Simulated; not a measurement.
# Eu2Ni2Si2F2, PBE: a self-consistent calculation at fixed positions

Program: an electronic-structure code (development build), plane waves with its own PAW datasets. The cell is a known structure type with other elements put in, then strained and with its atoms displaced. It was generated, and needn't be a real material.

## Input

Lengths are in Å, energies in eV and positions fractional. Keys for the starting density, mixing and convergence are left out.

```yaml
crystal:
  lattice:
    - [3.877634, -0.068902, 0.011502]
    - [-0.068902, 3.81192, -0.068158]
    - [0.025551, -0.151407, 8.820141]
  atoms:
    - { symbol: Eu, position: [0.545028, 0.006231, 0.145126] }
    - { symbol: Eu, position: [0.984628, 0.51922, 0.846378] }
    - { symbol: Ni, position: [0.011089, 0.015597, 0.511927] }
    - { symbol: Ni, position: [0.499109, 0.486727, 0.479464] }
    - { symbol: Si, position: [0.010195, 0.455085, 0.341966] }
    - { symbol: Si, position: [0.490823, 0.02095, 0.661813] }
    - { symbol: F, position: [0.0351, 0.014642, 0.000929] }
    - { symbol: F, position: [0.493963, 0.498541, 0.999428] }
kpoints:
  mp_grid: { grid: [5, 5, 2], shift: [0.5, 0.5, 0.5] }
magnetization:
  spin_polarized: false
scf:
  occupations: { method: fermi_dirac }
  lower_state_search: "off"
hamiltonian:
  pseudopotentials: { kind: paw }
  xc: pbe
basis:
  ecutwfc: 420
```

## Result

- Free energy: -32095.1007 eV per cell, -4011.8876 eV per atom (its zero depends on the PAW datasets)
- Energy extrapolated to zero smearing: -32094.3063 eV per cell
- Valence electrons: 92
- k-points at the start of the run: 25
- Spin: not polarised

Electrons near each atom are the smooth valence density's integral over a sphere (radii in Å: Eu 1.40, Ni 1.38, Si 1.40, F 0.96). The spheres may overlap, only waves up to 11 Å⁻¹ are summed, and the values aren't ionic charges.

| Atom | Electrons |
|---|---|
| Eu 1 | 14.86 |
| Eu 2 | 14.83 |
| Ni 3 | 17.77 |
| Ni 4 | 17.77 |
| Si 5 | 3.52 |
| Si 6 | 3.40 |
| F 7 | 6.78 |
| F 8 | 6.78 |

Long-wave Fourier components of the smooth valence density, as its integral over the cell times exp(-iG·r), in electrons:

| h k l | d, Å | Re | Im |
|---|---|---|---|
| 0 0 1 | 8.816 | -6.31 | -0.41 |
| 0 0 2 | 4.408 | 33.3 | 1.28 |
| 1 0 0 | 3.876 | 0.23 | 1.50 |
| 0 1 0 | 3.808 | 0.09 | -3.20 |
| 1 0 1 | 3.554 | 1.17 | 19.8 |
| 1 0 -1 | 3.542 | -2.09 | -15.4 |
| 0 1 -1 | 3.541 | 2.15 | 15.0 |
| 0 1 1 | 3.453 | -1.24 | -9.07 |
| 0 0 3 | 2.939 | -30.7 | -3.65 |
| 0 1 -2 | 2.933 | 2.34 | 22.1 |
| 1 0 2 | 2.918 | 0.71 | 10.3 |
| 1 0 -2 | 2.904 | -2.41 | -16.9 |
| 0 1 2 | 2.833 | -0.06 | -27.3 |
| 1 -1 0 | 2.766 | 17.4 | -0.80 |

This state isn't known to be the ground state.
